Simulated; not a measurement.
# Be4Se4, r2SCAN: a self-consistent calculation at fixed positions

Program: an electronic-structure code (development build), plane waves with its own PAW datasets. The cell is disordered. It was generated, and needn't be a real material.

## Input

Lengths are in Å, energies in eV and positions fractional. Keys for the starting density, mixing and convergence are left out.

```yaml
crystal:
  lattice:
    - [4.408778, 0.567785, 0.456014]
    - [-0.985138, 5.512472, 0.119471]
    - [0.132049, -0.763512, 5.596336]
  atoms:
    - { symbol: Be, position: [0.755705, 0.373659, 0.025898] }
    - { symbol: Be, position: [0.750609, 0.121728, 0.603639] }
    - { symbol: Be, position: [0.24299, 0.585277, 0.969038] }
    - { symbol: Be, position: [0.159548, 0.895114, 0.729046] }
    - { symbol: Se, position: [0.228304, 0.01292, 0.305316] }
    - { symbol: Se, position: [0.214917, 0.496804, 0.397804] }
    - { symbol: Se, position: [0.689603, 0.608399, 0.644976] }
    - { symbol: Se, position: [0.748003, 0.843163, 0.081777] }
kpoints:
  mp_grid: { grid: [4, 3, 3], shift: [0.0, 0.0, 0.0] }
magnetization:
  spin_polarized: false
scf:
  occupations: { method: fermi_dirac }
  lower_state_search: "off"
hamiltonian:
  pseudopotentials: { kind: paw }
  xc: r2scan
basis:
  ecutwfc: 500
```

## Result

- Free energy: -22278.9348 eV per cell, -2784.8669 eV per atom (its zero depends on the PAW datasets)
- Energy extrapolated to zero smearing: -22278.8773 eV per cell
- Valence electrons: 72
- k-points at the start of the run: 19
- Spin: not polarised

Electrons near each atom are the smooth valence density's integral over a sphere (radii in Å: Be 1.31, Se 1.40). The spheres may overlap, only waves up to 11 Å⁻¹ are summed, and the values aren't ionic charges.

| Atom | Electrons |
|---|---|
| Be 1 | 1.30 |
| Be 2 | 1.29 |
| Be 3 | 1.53 |
| Be 4 | 1.46 |
| Se 5 | 14.97 |
| Se 6 | 14.97 |
| Se 7 | 15.00 |
| Se 8 | 14.99 |

Long-wave Fourier components of the smooth valence density, as the integral over the cell of the density times exp(-iG·r), in electrons:

| h k l | d, Å | Re | Im |
|---|---|---|---|
| 0 0 1 | 5.582 | -11.0 | -15.3 |
| 0 1 0 | 5.560 | -3.28 | 18.8 |
| 1 0 0 | 4.440 | 0.36 | -0.43 |
| 0 1 -1 | 4.180 | 18.7 | 19.8 |
| 0 1 1 | 3.736 | 13.2 | -9.14 |
| 1 0 1 | 3.663 | -21.0 | 10.6 |
| 1 -1 0 | 3.529 | 19.0 | 0.94 |
| 1 1 0 | 3.413 | -13.7 | -4.80 |
| 1 0 -1 | 3.314 | 20.0 | 22.0 |
| 1 -1 1 | 3.212 | 6.46 | 5.63 |
| 1 1 1 | 2.925 | 3.05 | 10.0 |
| 1 1 -1 | 2.899 | -10.8 | 2.97 |
| 1 -1 -1 | 2.797 | -1.01 | 1.65 |
| 0 0 2 | 2.791 | -1.86 | -2.57 |

This state isn't known to be the ground state.
